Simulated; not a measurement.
# Ru3Pd3Tl3, PBE: a self-consistent calculation at fixed positions

Program: an electronic-structure code (development build), plane waves with its own PAW datasets. The cell is a known structure type with other elements put in, then strained and with its atoms displaced. It was generated, and needn't be a real material.

## Input

Lengths are in Å, energies in eV and positions fractional. Keys for the starting density, mixing and convergence are left out.

```yaml
crystal:
  lattice:
    - [7.242479, -0.06014, -0.000522]
    - [-3.673322, 6.319492, 0.039859]
    - [-0.000257, 0.02256, 3.536093]
  atoms:
    - { symbol: Ru, position: [0.583992, 0.007579, 0.516449] }
    - { symbol: Ru, position: [0.430643, 0.433895, 0.48216] }
    - { symbol: Ru, position: [0.006492, 0.555927, 0.515733] }
    - { symbol: Pd, position: [0.020687, 0.994346, 0.504946] }
    - { symbol: Tl, position: [0.240506, 0.995563, 0.998559] }
    - { symbol: Tl, position: [0.751067, 0.73599, 0.026779] }
    - { symbol: Tl, position: [0.993464, 0.252313, 0.013205] }
    - { symbol: Pd, position: [0.342519, 0.651324, 0.065671] }
    - { symbol: Pd, position: [0.678702, 0.344575, 0.964707] }
kpoints:
  mp_grid: { grid: [3, 3, 5], shift: [0.0, 0.5, 0.5] }
magnetization:
  spin_polarized: false
scf:
  occupations: { method: fermi_dirac }
  lower_state_search: "off"
hamiltonian:
  pseudopotentials: { kind: paw }
  xc: pbe
basis:
  ecutwfc: 420
```

## Result

- Free energy: -72879.4462 eV per cell, -8097.7162 eV per atom (its zero depends on the PAW datasets)
- Energy extrapolated to zero smearing: -72879.2289 eV per cell
- Valence electrons: 141
- k-points at the start of the run: 23
- Spin: not polarised

Electrons near each atom are the smooth valence density's integral over a sphere (radii in Å: Ru 1.40, Pd 1.40, Tl 1.40). The spheres may overlap, only waves up to 11 Å⁻¹ are summed, and the values aren't ionic charges.

| Atom | Electrons |
|---|---|
| Ru 1 | 14.75 |
| Ru 2 | 14.91 |
| Ru 3 | 14.88 |
| Pd 4 | 17.86 |
| Tl 5 | 11.65 |
| Tl 6 | 11.56 |
| Tl 7 | 11.52 |
| Pd 8 | 17.42 |
| Pd 9 | 17.42 |

Long-wave Fourier components of the smooth valence density, as its integral over the cell times exp(-iG·r), in electrons:

| h k l | d, Å | Re | Im |
|---|---|---|---|
| 1 -1 0 | 6.321 | 0.77 | -0.11 |
| 0 1 0 | 6.288 | -4.51 | -0.91 |
| 1 0 0 | 6.231 | 0.95 | 0.02 |
| 1 -2 0 | 3.655 | 17.7 | -6.17 |
| 2 -1 0 | 3.621 | 15.8 | -9.45 |
| 1 1 0 | 3.602 | 19.8 | -1.00 |
| 0 0 1 | 3.536 | 2.80 | -2.92 |
| 2 -2 0 | 3.161 | 13.3 | -6.19 |
| 0 2 0 | 3.144 | 21.0 | -0.04 |
| 2 0 0 | 3.116 | 13.5 | -3.50 |
| 0 1 1 | 3.099 | -4.06 | 2.95 |
| 1 -1 -1 | 3.094 | -13.6 | 3.03 |
| 1 0 1 | 3.084 | -13.7 | 5.07 |
| 1 -1 1 | 3.078 | 0.68 | -3.66 |

This state isn't known to be the ground state.
